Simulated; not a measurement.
# Au6, PBEsol: a self-consistent calculation at fixed positions

Program: an electronic-structure code (development build), plane waves with its own PAW datasets. The cell is a known structure type with other elements put in, at an estimated volume. It was generated, and needn't be a real material.

## Input

Lengths are in Å, energies in eV and positions fractional. Keys for the starting density, mixing and convergence are left out.

```yaml
crystal:
  lattice:
    - [5.716321, 0.0, 0.0]
    - [0.0, 6.213196, 0.0]
    - [-2.564081, 0.0, 5.652488]
  atoms:
    - { symbol: Au, position: [0.0, 0.0, 0.0] }
    - { symbol: Au, position: [0.0, 0.5, 0.5] }
    - { symbol: Au, position: [0.425, 0.36, 0.265] }
    - { symbol: Au, position: [0.575, 0.86, 0.235] }
    - { symbol: Au, position: [0.575, 0.64, 0.735] }
    - { symbol: Au, position: [0.425, 0.14, 0.765] }
kpoints:
  mp_grid: { grid: [4, 3, 3], shift: [0.5, 0.5, 0.5] }
magnetization:
  spin_polarized: false
scf:
  occupations: { method: fermi_dirac }
  lower_state_search: "off"
hamiltonian:
  pseudopotentials: { kind: paw }
  xc: pbesol
basis:
  ecutwfc: 420
```

## Result

- Free energy: -78034.3600 eV per cell, -13005.7267 eV per atom (its zero depends on the PAW datasets)
- Energy extrapolated to zero smearing: -78034.3219 eV per cell
- Valence electrons: 114
- k-points at the start of the run: 12
- Spin: not polarised

Electrons near each atom are the smooth valence density's integral over a sphere (radii in Å: Au 1.40). The spheres may overlap, only waves up to 11 Å⁻¹ are summed, and the values aren't ionic charges.

| Atom | Electrons |
|---|---|
| Au 1 | 17.50 |
| Au 2 | 17.50 |
| Au 3 | 17.48 |
| Au 4 | 17.48 |
| Au 5 | 17.48 |
| Au 6 | 17.48 |

Long-wave Fourier components of the smooth valence density, as its integral over the cell times exp(-iG·r), in electrons:

| h k l | d, Å | Re | Im |
|---|---|---|---|
| 1 0 0 | 5.206 | -24.9 | 0.00 |
| 0 1 1 | 4.181 | 32.7 | 0.00 |
| 0 1 -1 | 4.181 | 32.7 | 0.00 |
| 1 1 0 | 3.990 | -19.9 | 0.00 |
| 1 -1 0 | 3.990 | 19.9 | 0.00 |
| 1 1 -1 | 3.892 | 8.96 | 0.00 |
| 1 -1 -1 | 3.892 | 8.96 | 0.00 |
| 0 2 0 | 3.107 | 15.0 | 0.00 |
| 1 0 -2 | 3.072 | 61.5 | 0.00 |
| 1 1 1 | 2.861 | 32.8 | 0.00 |
| 1 -1 1 | 2.861 | 32.8 | 0.00 |
| 0 0 2 | 2.826 | -21.3 | 0.00 |
| 1 1 -2 | 2.754 | 20.4 | 0.00 |
| 1 -1 -2 | 2.754 | -20.4 | 0.00 |

This state isn't known to be the ground state.
